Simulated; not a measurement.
# Ir4Si4Gd4, r2SCAN: a self-consistent calculation at fixed positions

Program: an electronic-structure code (development build), plane waves with its own PAW datasets. The cell is a known structure type with other elements put in, at an estimated volume. It was generated, and needn't be a real material.

## Input

Lengths are in Å, energies in eV and positions fractional. Keys for the starting density, mixing and convergence are left out.

```yaml
crystal:
  lattice:
    - [0.0, 5.311763, 3.945481]
    - [0.0, -5.311763, 3.945481]
    - [6.06337, 0.0, -3.945481]
  atoms:
    - { symbol: Ir, position: [0.65122, 0.62182, 0.27304] }
    - { symbol: Ir, position: [0.34878, 0.37818, 0.72696] }
    - { symbol: Ir, position: [0.12818, 0.59878, 0.22696] }
    - { symbol: Ir, position: [0.37182, 0.90122, 0.77304] }
    - { symbol: Si, position: [0.7, 0.314, 0.97] }
    - { symbol: Si, position: [0.344, 0.73, 0.03] }
    - { symbol: Si, position: [0.48, 0.594, 0.53] }
    - { symbol: Si, position: [0.064, 0.95, 0.47] }
    - { symbol: Gd, position: [0.8671, 0.5419, 0.7282] }
    - { symbol: Gd, position: [0.8137, 0.1389, 0.2718] }
    - { symbol: Gd, position: [0.8889, 0.0637, 0.7718] }
    - { symbol: Gd, position: [0.2919, 0.1171, 0.2282] }
kpoints:
  mp_grid: { grid: [3, 3, 3], shift: [0.5, 0.5, 0.5] }
magnetization:
  spin_polarized: false
scf:
  occupations: { method: fermi_dirac }
  lower_state_search: standard
hamiltonian:
  pseudopotentials: { kind: paw }
  xc: r2scan
basis:
  ecutwfc: 500
```

## Result

- Free energy: -87707.8862 eV per cell, -7308.9905 eV per atom (its zero depends on the PAW datasets)
- Energy extrapolated to zero smearing: -87707.5960 eV per cell
- Valence electrons: 156
- k-points at the start of the run: 8
- Spin: not polarised

Electrons near each atom are the smooth valence density's integral over a sphere (radii in Å: Ir 1.40, Si 1.40, Gd 1.40). The spheres may overlap, only waves up to 11 Å⁻¹ are summed, and the values aren't ionic charges.

| Atom | Electrons |
|---|---|
| Ir 1 | 15.86 |
| Ir 2 | 15.86 |
| Ir 3 | 15.86 |
| Ir 4 | 15.86 |
| Si 5 | 3.58 |
| Si 6 | 3.58 |
| Si 7 | 3.58 |
| Si 8 | 3.58 |
| Gd 9 | 15.97 |
| Gd 10 | 15.97 |
| Gd 11 | 15.97 |
| Gd 12 | 15.97 |

Long-wave Fourier components of the smooth valence density, as its integral over the cell times exp(-iG·r), in electrons:

| h k l | d, Å | Re | Im |
|---|---|---|---|
| 0 1 0 | 5.615 | -1.94 | -3.94 |
| 0 1 -1 | 5.615 | 3.94 | -1.94 |
| 1 0 0 | 5.615 | 3.94 | -1.94 |
| 1 0 -1 | 5.615 | -1.94 | -3.94 |
| 1 -1 1 | 3.995 | -10.0 | 0.00 |
| 1 -1 -1 | 3.995 | -10.0 | 0.00 |
| 0 1 1 | 3.408 | 5.33 | 0.77 |
| 0 1 -2 | 3.408 | 0.77 | -5.33 |
| 1 0 1 | 3.408 | 0.77 | -5.33 |
| 1 0 -2 | 3.408 | 5.33 | 0.77 |
| 1 1 0 | 3.307 | 1.38 | -7.09 |
| 1 1 -2 | 3.307 | 1.38 | -7.09 |
| 0 2 -1 | 3.167 | 45.9 | -17.1 |
| 2 0 -1 | 3.167 | 45.9 | -17.1 |

This state isn't known to be the ground state.
